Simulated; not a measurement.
# CuN2Br2, a composed functional: a self-consistent calculation at fixed positions

Program: an electronic-structure code (development build), plane waves with its own PAW datasets. The cell is a known structure type with other elements put in, at an estimated volume. It was generated, and needn't be a real material.

## Input

Lengths are in Å, energies in eV and positions fractional. Keys for the starting density, mixing and convergence are left out.

```yaml
crystal:
  lattice:
    - [-4.01265643, 0.0, 0.0]
    - [0.0, -4.15353634, 4.15353634]
    - [0.0, 4.15353634, 4.15353634]
  atoms:
    - { symbol: Cu, position: [0.0, 0.0, 0.0] }
    - { symbol: "N", position: [0.0, 0.75, 0.25] }
    - { symbol: "N", position: [0.0, 0.25, 0.75] }
    - { symbol: Br, position: [0.5, 0.233, 0.233] }
    - { symbol: Br, position: [0.5, 0.767, 0.767] }
kpoints:
  mp_grid: { grid: [5, 3, 3], shift: [0.0, 0.0, 0.0] }
magnetization:
  spin_polarized: false
scf:
  occupations: { method: fermi_dirac, width: 0.0412 }
  lower_state_search: "off"
hamiltonian:
  pseudopotentials: { kind: paw }
  xc:
    exchange: { pbe: { weight: 1.0, kappa: 1.26, mu: 0.1507 } }
    correlation: { pbe: { weight: 1.0, beta: 0.0391 } }
basis:
  ecutwfc: 420
```

## Result

- Free energy: -12870.2867 eV per cell, -2574.0573 eV per atom (its zero depends on the PAW datasets)
- Energy extrapolated to zero smearing: -12870.2371 eV per cell
- Valence electrons: 43
- k-points at the start of the run: 12
- Spin: not polarised

Electrons near each atom are the smooth valence density's integral over a sphere (radii in Å: Cu 1.40, N 1.02, Br 1.40). The spheres may overlap, only waves up to 11 Å⁻¹ are summed, and the values aren't ionic charges.

| Atom | Electrons |
|---|---|
| Cu 1 | 18.24 |
| N 2 | 4.12 |
| N 3 | 4.12 |
| Br 4 | 5.81 |
| Br 5 | 5.81 |

Long-wave Fourier components of the smooth valence density, as its integral over the cell times exp(-iG·r), in electrons:

| h k l | d, Å | Re | Im |
|---|---|---|---|
| 0 0 1 | 5.874 | 18.5 | 0.00 |
| 0 1 0 | 5.874 | 18.5 | 0.00 |
| 0 1 1 | 4.154 | 15.5 | 0.00 |
| 0 1 -1 | 4.154 | 16.9 | 0.00 |
| 1 0 0 | 4.013 | 15.3 | 0.00 |
| 1 0 1 | 3.313 | 14.3 | 0.00 |
| 1 0 -1 | 3.313 | 14.3 | 0.00 |
| 1 1 0 | 3.313 | 14.3 | 0.00 |
| 1 -1 0 | 3.313 | 14.3 | 0.00 |
| 0 0 2 | 2.937 | 2.96 | 0.00 |
| 0 2 0 | 2.937 | 2.96 | 0.00 |
| 1 1 1 | 2.886 | 25.4 | 0.00 |
| 1 1 -1 | 2.886 | 2.97 | 0.00 |
| 1 -1 1 | 2.886 | 2.97 | 0.00 |

This state isn't known to be the ground state.
